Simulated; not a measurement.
# TmS, r2SCAN: a self-consistent calculation at fixed positions

Program: an electronic-structure code (development build), plane waves with its own PAW datasets. The cell is a known structure type with other elements put in, then strained and with its atoms displaced. It was generated, and needn't be a real material.

## Input

Lengths are in Å, energies in eV and positions fractional. Keys for the starting density, mixing and convergence are left out.

```yaml
crystal:
  lattice:
    - [-5.1e-05, 2.671803, 2.907794]
    - [2.730041, 0.052923, 2.85482]
    - [2.675258, 2.564046, 0.107706]
  atoms:
    - { symbol: Tm, position: [0.006146, 0.001575, 0.981403] }
    - { symbol: S, position: [0.488492, 0.489696, 0.507274] }
kpoints:
  mp_grid: { grid: [6, 6, 6], shift: [0.5, 0.5, 0.0] }
magnetization:
  spin_polarized: false
scf:
  occupations: { method: fermi_dirac }
  lower_state_search: standard
hamiltonian:
  pseudopotentials: { kind: paw }
  xc: r2scan
basis:
  ecutwfc: 500
```

## Result

- Free energy: -13832.5287 eV per cell, -6916.2644 eV per atom (its zero depends on the PAW datasets)
- Energy extrapolated to zero smearing: -13832.3886 eV per cell
- Valence electrons: 29
- k-points at the start of the run: 108
- Spin: not polarised

Electrons near each atom are the smooth valence density's integral over a sphere (radii in Å: Tm 1.40, S 1.32). The spheres may overlap, only waves up to 11 Å⁻¹ are summed, and the values aren't ionic charges.

| Atom | Electrons |
|---|---|
| Tm 1 | 21.06 |
| S 2 | 5.61 |

Long-wave Fourier components of the smooth valence density, as the integral over the cell of the density times exp(-iG·r), in electrons:

| h k l | d, Å | Re | Im |
|---|---|---|---|
| 1 0 0 | 3.183 | 13.4 | -0.85 |
| 1 1 1 | 3.177 | 13.3 | 0.84 |
| 0 1 0 | 3.099 | 13.3 | -0.35 |
| 0 0 1 | 3.016 | 13.1 | 1.98 |
| 1 1 0 | 2.823 | 17.7 | -0.41 |
| 0 1 1 | 2.702 | 17.0 | 1.62 |
| 1 0 1 | 2.588 | 16.3 | 1.18 |
| 1 2 1 | 1.972 | 12.2 | 0.79 |
| 2 1 1 | 1.967 | 12.2 | 0.46 |
| 1 0 -1 | 1.932 | 11.8 | -1.66 |
| 1 -1 0 | 1.889 | 11.5 | -0.31 |
| 0 1 -1 | 1.853 | 11.2 | -1.30 |
| 1 1 2 | 1.849 | 11.0 | 2.00 |
| 2 2 1 | 1.717 | 9.64 | 0.14 |

This state isn't known to be the ground state. Spin polarisation was switched off, and a magnetic state may lie much lower.
